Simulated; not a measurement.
# Ba2F8Ni2, PBE: a self-consistent calculation at fixed positions

Program: an electronic-structure code (development build), plane waves with its own PAW datasets. The cell is a crystal's, with a point defect. It was generated, and needn't be a real material.

## Input

Lengths are in Å, energies in eV and positions fractional. Keys for the starting density, mixing and convergence are left out.

```yaml
crystal:
  lattice:
    - [4.200235, 0.003795, -0.002492]
    - [2.093505, -7.329489, -0.011741]
    - [0.00348, -0.008412, -5.862331]
  atoms:
    - { symbol: Ba, position: [0.130795, 0.718567, 0.277525] }
    - { symbol: Ba, position: [0.846447, 0.305517, 0.762862] }
    - { symbol: F, position: [0.410932, 0.163506, 0.293657] }
    - { symbol: Ni, position: [0.60779, 0.803803, 0.805899] }
    - { symbol: F, position: [0.341126, 0.374585, 0.445354] }
    - { symbol: F, position: [0.756106, 0.598436, 0.981498] }
    - { symbol: F, position: [0.318945, 0.345725, 0.041874] }
    - { symbol: F, position: [0.748326, 0.65372, 0.503885] }
    - { symbol: F, position: [0.583885, 0.942367, 0.061083] }
    - { symbol: F, position: [0.441726, 0.05088, 0.601656] }
    - { symbol: Ni, position: [0.90204, 0.133292, 0.311447] }
    - { symbol: F, position: [0.030816, 0.869089, 0.761626] }
kpoints:
  mp_grid: { grid: [5, 3, 3], shift: [0.5, 0.0, 0.0] }
magnetization:
  spin_polarized: false
scf:
  occupations: { method: fermi_dirac }
  lower_state_search: "off"
hamiltonian:
  pseudopotentials: { kind: paw }
  xc: pbe
basis:
  ecutwfc: 420
```

## Result

- Free energy: -30046.1907 eV per cell, -2503.8492 eV per atom (its zero depends on the PAW datasets)
- Energy extrapolated to zero smearing: -30045.9967 eV per cell
- Valence electrons: 112
- k-points at the start of the run: 23
- Spin: not polarised

Electrons near each atom are the smooth valence density's integral over a sphere (radii in Å: Ba 1.40, F 0.96, Ni 1.38). The spheres may overlap, only waves up to 11 Å⁻¹ are summed, and the values aren't ionic charges.

| Atom | Electrons |
|---|---|
| Ba 1 | 7.42 |
| Ba 2 | 7.35 |
| F 3 | 6.61 |
| Ni 4 | 17.95 |
| F 5 | 6.66 |
| F 6 | 6.74 |
| F 7 | 6.67 |
| F 8 | 6.73 |
| F 9 | 6.68 |
| F 10 | 6.62 |
| Ni 11 | 17.05 |
| F 12 | 6.65 |

Long-wave Fourier components of the smooth valence density, as its integral over the cell times exp(-iG·r), in electrons:

| h k l | d, Å | Re | Im |
|---|---|---|---|
| 0 1 0 | 7.331 | 15.5 | 2.17 |
| 0 0 1 | 5.862 | -1.55 | -1.02 |
| 0 1 1 | 4.585 | -27.2 | 9.67 |
| 0 1 -1 | 4.572 | 21.5 | 12.3 |
| 1 0 0 | 4.040 | -8.74 | 16.5 |
| 1 1 0 | 4.036 | -17.9 | -1.11 |
| 0 2 0 | 3.666 | -17.0 | -2.63 |
| 1 1 1 | 3.327 | 5.02 | -18.4 |
| 1 0 1 | 3.327 | -16.4 | -5.60 |
| 1 0 -1 | 3.326 | 4.09 | 15.9 |
| 1 1 -1 | 3.321 | -23.0 | 11.9 |
| 1 -1 0 | 3.188 | 13.4 | 10.5 |
| 1 2 0 | 3.183 | 13.1 | -17.2 |
| 0 2 1 | 3.112 | -27.3 | 11.8 |

This state isn't known to be the ground state.
